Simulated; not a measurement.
# YV2O8K3, a composed functional +U: a self-consistent calculation at fixed positions

Program: an electronic-structure code (development build), plane waves with its own PAW datasets. The cell is strained, with displaced atoms. It was generated, and needn't be a real material.

## Input

Lengths are in Å, energies in eV and positions fractional. Keys for the starting density, mixing and convergence are left out.

```yaml
crystal:
  lattice:
    - [6.05257033, 4.84e-06, 0.00015173]
    - [-3.02628097, 5.24134194, 0.0001034]
    - [0.00019658, 0.00026818, 7.8402034]
  atoms:
    - { symbol: "Y", position: [0.00929005, 0.0033399, 0.50079921] }
    - { symbol: V, position: [0.66106064, 0.33148555, 0.75048539] }
    - { symbol: V, position: [0.33499353, 0.66605193, 0.25038416] }
    - { symbol: O, position: [0.66711191, 0.32997328, 0.96089692] }
    - { symbol: O, position: [0.33309084, 0.67056935, 0.04269629] }
    - { symbol: O, position: [0.35166053, 0.17540965, 0.66982648] }
    - { symbol: O, position: [0.8288289, 0.17678215, 0.67265651] }
    - { symbol: O, position: [0.82841, 0.65436873, 0.67520263] }
    - { symbol: O, position: [0.17762455, 0.35246419, 0.32805165] }
    - { symbol: O, position: [0.1753815, 0.8245507, 0.32591615] }
    - { symbol: O, position: [0.64124514, 0.82704059, 0.32957006] }
    - { symbol: K, position: [0.66489651, 0.33049564, 0.2934391] }
    - { symbol: K, position: [0.32908901, 0.66815593, 0.70981536] }
    - { symbol: K, position: [0.99336435, 0.99794051, 0.99867374] }
kpoints:
  mp_grid: { grid: [4, 4, 3], shift: [0.0, 0.0, 0.0] }
magnetization:
  spin_polarized: false
scf:
  occupations: { method: fermi_dirac }
  lower_state_search: "off"
hamiltonian:
  pseudopotentials: { kind: paw }
  xc:
    exchange: { pbe: { weight: 1.0, kappa: 0.792, mu: 0.121 } }
    correlation: pbe
  hubbard:
    projectors: all-electron-ortho-atomic
    sites: [{ species: V, l: d, u: 4.34, j: 0.74 }]
basis:
  ecutwfc: 420
```

## Result

- Free energy: -18565.0321 eV per cell, -1326.0737 eV per atom (its zero depends on the PAW datasets)
- Energy extrapolated to zero smearing: -18565.0321 eV per cell
- Valence electrons: 112
- k-points at the start of the run: 26
- Spin: not polarised

Electrons near each atom are the smooth valence density's integral over a sphere (radii in Å: Y 1.40, V 1.40, O 0.95, K 1.40). The spheres may overlap, only waves up to 11 Å⁻¹ are summed, and the values aren't ionic charges.

| Atom | Electrons |
|---|---|
| Y 1 | 8.95 |
| V 2 | 14.44 |
| V 3 | 14.80 |
| O 4 | 5.69 |
| O 5 | 5.72 |
| O 6 | 5.71 |
| O 7 | 5.65 |
| O 8 | 5.66 |
| O 9 | 5.69 |
| O 10 | 5.68 |
| O 11 | 5.70 |
| K 12 | 7.83 |
| K 13 | 7.83 |
| K 14 | 7.78 |

Eigenvalues of the Hubbard occupation matrices (for one spin):

- V 2 3d: 0.29 0.29 0.34 0.35 0.37
- V 3 3d: 0.29 0.30 0.35 0.35 0.37

Long-wave Fourier components of the smooth valence density, as its integral over the cell times exp(-iG·r), in electrons:

| h k l | d, Å | Re | Im |
|---|---|---|---|
| 0 0 1 | 7.840 | -10.8 | 0.03 |
| 1 0 0 | 5.242 | -5.10 | -0.77 |
| 1 -1 0 | 5.242 | -5.13 | -0.02 |
| 0 1 0 | 5.241 | -4.14 | -0.07 |
| 1 0 1 | 4.358 | -23.6 | 1.49 |
| 1 -1 1 | 4.357 | 12.4 | 0.76 |
| 0 1 1 | 4.357 | 12.1 | 0.62 |
| 1 -1 -1 | 4.357 | -24.2 | -0.13 |
| 1 0 -1 | 4.357 | 12.3 | 0.29 |
| 0 1 -1 | 4.357 | -23.6 | 0.16 |
| 0 0 2 | 3.920 | -25.2 | 0.21 |
| 1 0 2 | 3.139 | 16.8 | -0.09 |
| 0 1 2 | 3.139 | 19.0 | -0.55 |
| 1 -1 2 | 3.139 | 18.6 | -0.22 |

This state isn't known to be the ground state.
